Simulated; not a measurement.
# CsBr, PBE: a self-consistent calculation at fixed positions

Program: an electronic-structure code (development build), plane waves with its own PAW datasets. The cell matches entry 9008788 of the Crystallography Open Database, at 1.012 times its volume per atom.

## Input

Lengths are in Å, energies in eV and positions fractional. Keys for the starting density, mixing and convergence are left out.

```yaml
crystal:
  lattice:
    - [4.303402, 0.0, 0.0]
    - [0.0, 4.303402, 0.0]
    - [0.0, 0.0, 4.303402]
  atoms:
    - { symbol: Cs, position: [0.0, 0.0, 0.0] }
    - { symbol: Br, position: [0.5, 0.5, 0.5] }
kpoints:
  mp_grid: { grid: [4, 4, 4], shift: [0.0, 0.0, 0.0] }
magnetization:
  spin_polarized: false
scf:
  occupations: { method: fermi_dirac }
  lower_state_search: "off"
hamiltonian:
  pseudopotentials: { kind: paw }
  xc: pbe
basis:
  ecutwfc: 420
```

## Result

- Free energy: -8457.4695 eV per cell, -4228.7348 eV per atom (its zero depends on the PAW datasets)
- Energy extrapolated to zero smearing: -8457.4695 eV per cell
- Valence electrons: 16
- k-points at the start of the run: 10
- Spin: not polarised

Electrons near each atom are the smooth valence density's integral over a sphere (radii in Å: Cs 1.40, Br 1.40). The spheres may overlap, only waves up to 11 Å⁻¹ are summed, and the values aren't ionic charges.

| Atom | Electrons |
|---|---|
| Cs 1 | 6.69 |
| Br 2 | 6.09 |

Long-wave Fourier components of the smooth valence density, as its integral over the cell times exp(-iG·r), in electrons:

| h k l | d, Å | Re | Im |
|---|---|---|---|
| 0 0 1 | 4.303 | 0.33 | 0.00 |
| 0 1 0 | 4.303 | 0.33 | 0.00 |
| 1 0 0 | 4.303 | 0.33 | 0.00 |
| 0 1 1 | 3.043 | 6.05 | 0.00 |
| 0 1 -1 | 3.043 | 6.05 | 0.00 |
| 1 0 1 | 3.043 | 6.05 | 0.00 |
| 1 0 -1 | 3.043 | 6.05 | 0.00 |
| 1 1 0 | 3.043 | 6.05 | 0.00 |
| 1 -1 0 | 3.043 | 6.05 | 0.00 |
| 1 1 1 | 2.485 | 0.07 | 0.00 |
| 1 1 -1 | 2.485 | 0.07 | 0.00 |
| 1 -1 1 | 2.485 | 0.07 | 0.00 |
| 1 -1 -1 | 2.485 | 0.07 | 0.00 |
| 0 0 2 | 2.152 | 2.03 | 0.00 |

This state isn't known to be the ground state.
